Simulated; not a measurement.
# C, PBE: a self-consistent calculation at fixed positions

Program: an electronic-structure code (development build), plane waves with its own PAW datasets. The system is an isolated atom, molecule or cluster in a periodic box.

## Input

Lengths are in Å, energies in eV and positions fractional. Keys for the starting density, mixing and convergence are left out.

```yaml
crystal:
  lattice:
    - [5.72574, 0.0, 0.0]
    - [0.0, 8.208125, 0.0]
    - [0.0, 0.0, 8.118958]
  atoms:
    - { symbol: C, position: [0.082974, 0.2534, 0.142186] }
kpoints:
  mp_grid: { grid: [1, 1, 1], shift: [0.0, 0.0, 0.0] }
magnetization:
  spin_polarized: false
scf:
  occupations: { method: fermi_dirac }
  lower_state_search: "off"
hamiltonian:
  pseudopotentials: { kind: paw }
  xc: pbe
basis:
  ecutwfc: 420
```

## Result

- Free energy: -242.0710 eV per cell, -242.0710 eV per atom (its zero depends on the PAW datasets)
- Energy extrapolated to zero smearing: -241.8804 eV per cell
- Valence electrons: 4
- k-points at the start of the run: 1
- Spin: not polarised

Electrons near each atom are the smooth valence density's integral over a sphere (radii in Å: C 1.06). The spheres may overlap, only waves up to 11 Å⁻¹ are summed, and the values aren't ionic charges.

| Atom | Electrons |
|---|---|
| C 1 | 2.86 |

Long-wave Fourier components of the smooth valence density, as its integral over the cell times exp(-iG·r), in electrons:

| h k l | d, Å | Re | Im |
|---|---|---|---|
| 0 1 0 | 8.208 | -0.08 | -3.63 |
| 0 0 1 | 8.119 | 2.27 | -2.82 |
| 0 1 1 | 5.772 | -2.61 | -2.01 |
| 0 1 -1 | 5.772 | 2.52 | -2.12 |
| 1 0 0 | 5.726 | 2.87 | -1.65 |
| 1 1 0 | 4.696 | -1.56 | -2.59 |
| 1 -1 0 | 4.696 | 1.45 | 2.65 |
| 1 0 1 | 4.679 | 0.47 | -2.98 |
| 1 0 -1 | 4.679 | 2.81 | 1.10 |
| 0 2 0 | 4.104 | -2.76 | 0.12 |
| 1 1 1 | 4.065 | -2.74 | -0.37 |
| 1 1 -1 | 4.065 | 0.95 | -2.60 |
| 1 -1 1 | 4.065 | 2.72 | 0.49 |
| 1 -1 -1 | 4.065 | -1.06 | 2.55 |

This state isn't known to be the ground state.
